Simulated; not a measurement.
# Cu6Se8P2, PBE: a self-consistent calculation at fixed positions

Program: an electronic-structure code (development build), plane waves with its own PAW datasets. The cell is a known structure type with other elements put in, at an estimated volume. It was generated, and needn't be a real material.

## Input

Lengths are in Å, energies in eV and positions fractional. Keys for the starting density, mixing and convergence are left out.

```yaml
crystal:
  lattice:
    - [7.545148, 0.0, 0.0]
    - [0.0, 6.565789, 0.0]
    - [0.0, 0.0, 6.305297]
  atoms:
    - { symbol: Cu, position: [0.5, 0.35265, 0.58397] }
    - { symbol: Cu, position: [0.0, 0.64735, 0.08397] }
    - { symbol: Cu, position: [0.24561, 0.82142, 0.57297] }
    - { symbol: Cu, position: [0.25439, 0.17858, 0.07297] }
    - { symbol: Cu, position: [0.75439, 0.82142, 0.57297] }
    - { symbol: Cu, position: [0.74561, 0.17858, 0.07297] }
    - { symbol: Se, position: [0.2332, 0.16833, 0.6968] }
    - { symbol: Se, position: [0.2668, 0.83167, 0.1968] }
    - { symbol: Se, position: [0.7668, 0.16833, 0.6968] }
    - { symbol: Se, position: [0.7332, 0.83167, 0.1968] }
    - { symbol: Se, position: [0.0, 0.3177, 0.2447] }
    - { symbol: Se, position: [0.5, 0.6823, 0.7447] }
    - { symbol: Se, position: [0.0, 0.6281, 0.704] }
    - { symbol: Se, position: [0.5, 0.3719, 0.204] }
    - { symbol: P, position: [0.0, 0.3231, 0.5853] }
    - { symbol: P, position: [0.5, 0.6769, 0.0853] }
kpoints:
  mp_grid: { grid: [3, 3, 3], shift: [0.5, 0.0, 0.5] }
magnetization:
  spin_polarized: false
scf:
  occupations: { method: fermi_dirac }
  lower_state_search: "off"
hamiltonian:
  pseudopotentials: { kind: paw }
  xc: pbe
basis:
  ecutwfc: 420
```

## Result

- Free energy: -85016.1807 eV per cell, -5313.5113 eV per atom (its zero depends on the PAW datasets)
- Energy extrapolated to zero smearing: -85016.1802 eV per cell
- Valence electrons: 252
- k-points at the start of the run: 8
- Spin: not polarised

Electrons near each atom are the smooth valence density's integral over a sphere (radii in Å: Cu 1.40, Se 1.40, P 1.39). The spheres may overlap, only waves up to 11 Å⁻¹ are summed, and the values aren't ionic charges.

| Atom | Electrons |
|---|---|
| Cu 1 | 18.62 |
| Cu 2 | 18.62 |
| Cu 3 | 18.68 |
| Cu 4 | 18.68 |
| Cu 5 | 18.68 |
| Cu 6 | 18.68 |
| Se 7 | 15.31 |
| Se 8 | 15.31 |
| Se 9 | 15.31 |
| Se 10 | 15.31 |
| Se 11 | 15.36 |
| Se 12 | 15.36 |
| Se 13 | 15.35 |
| Se 14 | 15.35 |
| P 15 | 5.44 |
| P 16 | 5.44 |

Long-wave Fourier components of the smooth valence density, as its integral over the cell times exp(-iG·r), in electrons:

| h k l | d, Å | Re | Im |
|---|---|---|---|
| 0 1 0 | 6.566 | 2.35 | 0.00 |
| 1 1 0 | 4.953 | 0.00 | 12.8 |
| 1 -1 0 | 4.953 | 0.00 | -12.8 |
| 1 0 1 | 4.838 | 13.4 | -8.66 |
| 1 0 -1 | 4.838 | 13.4 | 8.66 |
| 0 1 1 | 4.548 | -9.30 | -17.3 |
| 0 1 -1 | 4.548 | 9.30 | -17.3 |
| 1 1 1 | 3.895 | -11.6 | 5.10 |
| 1 1 -1 | 3.895 | -11.6 | -5.10 |
| 1 -1 1 | 3.895 | -11.6 | 5.10 |
| 1 -1 -1 | 3.895 | -11.6 | -5.10 |
| 2 0 0 | 3.773 | -25.9 | 0.00 |
| 0 2 0 | 3.283 | -88.2 | 0.00 |
| 2 1 0 | 3.271 | -93.4 | 0.00 |

This state isn't known to be the ground state.
